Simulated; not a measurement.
# Si2EuAu2, r2SCAN: a self-consistent calculation at fixed positions

Program: an electronic-structure code (development build), plane waves with its own PAW datasets. The cell is a slab in vacuum. It was generated, and needn't be a real material.

## Input

Lengths are in Å, energies in eV and positions fractional. Keys for the starting density, mixing and convergence are left out.

```yaml
crystal:
  lattice:
    - [4.374731, 0.0, 0.0]
    - [0.376169, -13.008549, 0.0]
    - [0.0, 0.0, 18.15840806]
  atoms:
    - { symbol: Si, position: [0.369252, 0.266656, 0.47630575] }
    - { symbol: Si, position: [0.899812, 0.520985, 0.46810271] }
    - { symbol: Eu, position: [0.363753, 0.69703, 0.51982546] }
    - { symbol: Au, position: [0.389498, 0.951211, 0.53189729] }
    - { symbol: Au, position: [0.387994, 0.451362, 0.52225237] }
kpoints:
  mp_grid: { grid: [4, 2, 1], shift: [0.0, 0.5, 0.0] }
magnetization:
  spin_polarized: false
scf:
  occupations: { method: fermi_dirac }
hamiltonian:
  pseudopotentials: { kind: paw }
  xc: r2scan
efield:
  axis: 3
  dipole_correction: true
basis:
  ecutwfc: 500
```

## Result

- Free energy: -36370.6112 eV per cell, -7274.1222 eV per atom (its zero depends on the PAW datasets)
- Energy extrapolated to zero smearing: -36370.4597 eV per cell
- Valence electrons: 63
- k-points at the start of the run: 4
- Spin: not polarised

Electrons near each atom are the smooth valence density's integral over a sphere (radii in Å: Si 1.40, Eu 1.40, Au 1.40). The spheres may overlap, only waves up to 11 Å⁻¹ are summed, and the values aren't ionic charges.

| Atom | Electrons |
|---|---|
| Si 1 | 2.61 |
| Si 2 | 2.95 |
| Eu 3 | 14.62 |
| Au 4 | 17.69 |
| Au 5 | 17.84 |

Long-wave Fourier components of the smooth valence density, as its integral over the cell times exp(-iG·r), in electrons:

| h k l | d, Å | Re | Im |
|---|---|---|---|
| 0 0 1 | 18.158 | -61.0 | 7.06 |
| 0 1 0 | 13.008 | -9.26 | 12.0 |
| 0 1 1 | 10.575 | 6.51 | -10.6 |
| 0 1 -1 | 10.575 | 11.7 | -13.0 |
| 0 0 2 | 9.079 | 55.4 | -13.5 |
| 0 1 2 | 7.445 | -3.81 | 8.91 |
| 0 1 -2 | 7.445 | -13.4 | 13.1 |
| 0 2 0 | 6.504 | 17.2 | 10.7 |
| 0 2 1 | 6.123 | -18.9 | -7.21 |
| 0 2 -1 | 6.123 | -14.1 | -13.5 |
| 0 0 3 | 6.053 | -47.3 | 18.7 |
| 0 1 3 | 5.488 | 1.53 | -7.38 |
| 0 1 -3 | 5.488 | 14.4 | -12.3 |
| 0 2 2 | 5.287 | 19.2 | 3.37 |

This state isn't known to be the ground state.
